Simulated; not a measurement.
# Bi2Li2F8, a composed functional: a self-consistent calculation at fixed positions

Program: an electronic-structure code (development build), plane waves with its own PAW datasets. The cell matches entry 1540929 of the Crystallography Open Database, at 0.985 times its volume per atom.

## Input

Lengths are in Å, energies in eV and positions fractional. Keys for the starting density, mixing and convergence are left out.

```yaml
crystal:
  lattice:
    - [0.0, 5.274872, 0.0]
    - [5.274872, 0.0, 0.0]
    - [2.637436, 2.637436, -5.631605]
  atoms:
    - { symbol: Bi, position: [0.0, 0.0, 0.0] }
    - { symbol: Bi, position: [0.75, 0.25, 0.5] }
    - { symbol: Li, position: [0.5, 0.5, 0.0] }
    - { symbol: Li, position: [0.25, 0.75, 0.5] }
    - { symbol: F, position: [0.323, 0.397, 0.658] }
    - { symbol: F, position: [0.147, 0.269, 0.158] }
    - { symbol: F, position: [0.019, 0.945, 0.658] }
    - { symbol: F, position: [0.695, 0.573, 0.158] }
    - { symbol: F, position: [0.427, 0.853, 0.842] }
    - { symbol: F, position: [0.603, 0.981, 0.342] }
    - { symbol: F, position: [0.731, 0.305, 0.842] }
    - { symbol: F, position: [0.055, 0.677, 0.342] }
kpoints:
  mp_grid: { grid: [4, 4, 3], shift: [0.5, 0.5, 0.5] }
magnetization:
  spin_polarized: false
scf:
  occupations: { method: fermi_dirac }
  lower_state_search: "off"
hamiltonian:
  pseudopotentials: { kind: paw }
  xc: { exchange: { slater: 0.44, rpw86: 0.56 }, correlation: vwn5 }
basis:
  ecutwfc: 420
```

## Result

- Free energy: -31637.3864 eV per cell, -2636.4489 eV per atom (its zero depends on the PAW datasets)
- Energy extrapolated to zero smearing: -31637.3864 eV per cell
- Valence electrons: 92
- k-points at the start of the run: 24
- Spin: not polarised

Electrons near each atom are the smooth valence density's integral over a sphere (radii in Å: Bi 1.40, Li 1.40, F 0.96). The spheres may overlap, only waves up to 11 Å⁻¹ are summed, and the values aren't ionic charges.

| Atom | Electrons |
|---|---|
| Bi 1 | 12.46 |
| Bi 2 | 12.46 |
| Li 3 | 3.91 |
| Li 4 | 3.91 |
| F 5 | 6.71 |
| F 6 | 6.71 |
| F 7 | 6.71 |
| F 8 | 6.71 |
| F 9 | 6.71 |
| F 10 | 6.71 |
| F 11 | 6.71 |
| F 12 | 6.71 |

Long-wave Fourier components of the smooth valence density, as its integral over the cell times exp(-iG·r), in electrons:

| h k l | d, Å | Re | Im |
|---|---|---|---|
| 0 1 0 | 4.777 | 8.26 | -8.26 |
| 0 1 1 | 4.777 | 8.26 | 8.26 |
| 1 0 0 | 4.777 | 8.26 | 8.26 |
| 1 0 1 | 4.777 | 8.26 | -8.26 |
| 1 1 0 | 3.110 | 17.8 | 0.00 |
| 1 1 2 | 3.110 | 17.8 | 0.00 |
| 1 -1 1 | 3.110 | 17.8 | 0.00 |
| 1 -1 -1 | 3.110 | 17.8 | 0.00 |
| 0 1 2 | 3.059 | -2.41 | 2.41 |
| 0 1 -1 | 3.059 | -2.41 | -2.41 |
| 1 0 2 | 3.059 | -2.41 | -2.41 |
| 1 0 -1 | 3.059 | -2.41 | 2.41 |
| 0 0 2 | 2.816 | 1.08 | 0.00 |
| 0 2 1 | 2.637 | -9.18 | 0.00 |

This state isn't known to be the ground state.
